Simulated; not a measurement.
# Mn2Si2Th, PBE with spin-orbit coupling: a self-consistent calculation at fixed positions

Program: an electronic-structure code (development build), plane waves with its own PAW datasets. The cell is a known structure type with other elements put in, at an estimated volume. It was generated, and needn't be a real material.

## Input

Lengths are in Å, energies in eV and positions fractional. Keys for the starting density, mixing and convergence are left out.

```yaml
crystal:
  lattice:
    - [0.0, 4.185611, 0.0]
    - [4.185611, 0.0, 0.0]
    - [2.092805, 2.092805, -4.863981]
  atoms:
    - { symbol: Mn, position: [0.75, 0.25, 0.5] }
    - { symbol: Mn, position: [0.25, 0.75, 0.5] }
    - { symbol: Si, position: [0.375, 0.375, 0.25] }
    - { symbol: Si, position: [0.625, 0.625, 0.75] }
    - { symbol: Th, position: [0.0, 0.0, 0.0] }
kpoints:
  mp_grid: { grid: [5, 5, 4], shift: [0.0, 0.0, 0.0] }
magnetization:
  noncollinear: true
  spin_orbit: true
scf:
  occupations: { method: fermi_dirac }
hamiltonian:
  pseudopotentials: { kind: paw_fr }
  xc: pbe
basis:
  ecutwfc: 420
```

## Result

- Free energy: -22379.1042 eV per cell, -4475.8208 eV per atom (its zero depends on the PAW datasets)
- Energy extrapolated to zero smearing: -22378.9807 eV per cell
- Valence electrons: 50
- k-points at the start of the run: 33
- Spin: spinor wavefunctions, with every site's spin moment under 0.01 μB

Electrons near each atom are the smooth valence density's integral over a sphere (radii in Å: Mn 1.40, Si 1.40, Th 1.40). The spheres may overlap, only waves up to 11 Å⁻¹ are summed, and the values aren't ionic charges.

| Atom | Electrons |
|---|---|
| Mn 1 | 14.75 |
| Mn 2 | 14.75 |
| Si 3 | 3.73 |
| Si 4 | 3.73 |
| Th 5 | 8.51 |

Long-wave Fourier components of the smooth valence density, as its integral over the cell times exp(-iG·r), in electrons:

| h k l | d, Å | Re | Im |
|---|---|---|---|
| 0 0 1 | 4.864 | -18.4 | 0.00 |
| 0 1 0 | 3.845 | 3.14 | 0.00 |
| 0 1 1 | 3.845 | 3.14 | 0.00 |
| 1 0 0 | 3.845 | 3.14 | 0.00 |
| 1 0 1 | 3.845 | 3.14 | 0.00 |
| 1 1 1 | 2.960 | -14.9 | 0.00 |
| 1 -1 0 | 2.960 | -14.9 | 0.00 |
| 0 1 2 | 2.563 | 3.49 | 0.00 |
| 0 1 -1 | 2.563 | 3.49 | 0.00 |
| 1 0 2 | 2.563 | 3.49 | 0.00 |
| 1 0 -1 | 2.563 | 3.49 | 0.00 |
| 1 1 0 | 2.528 | 20.9 | 0.00 |
| 1 1 2 | 2.528 | 20.9 | 0.00 |
| 1 -1 1 | 2.528 | 20.9 | 0.00 |

A later search on this cell and these settings reached a state 67 meV per atom lower, so the state above isn't the ground state.
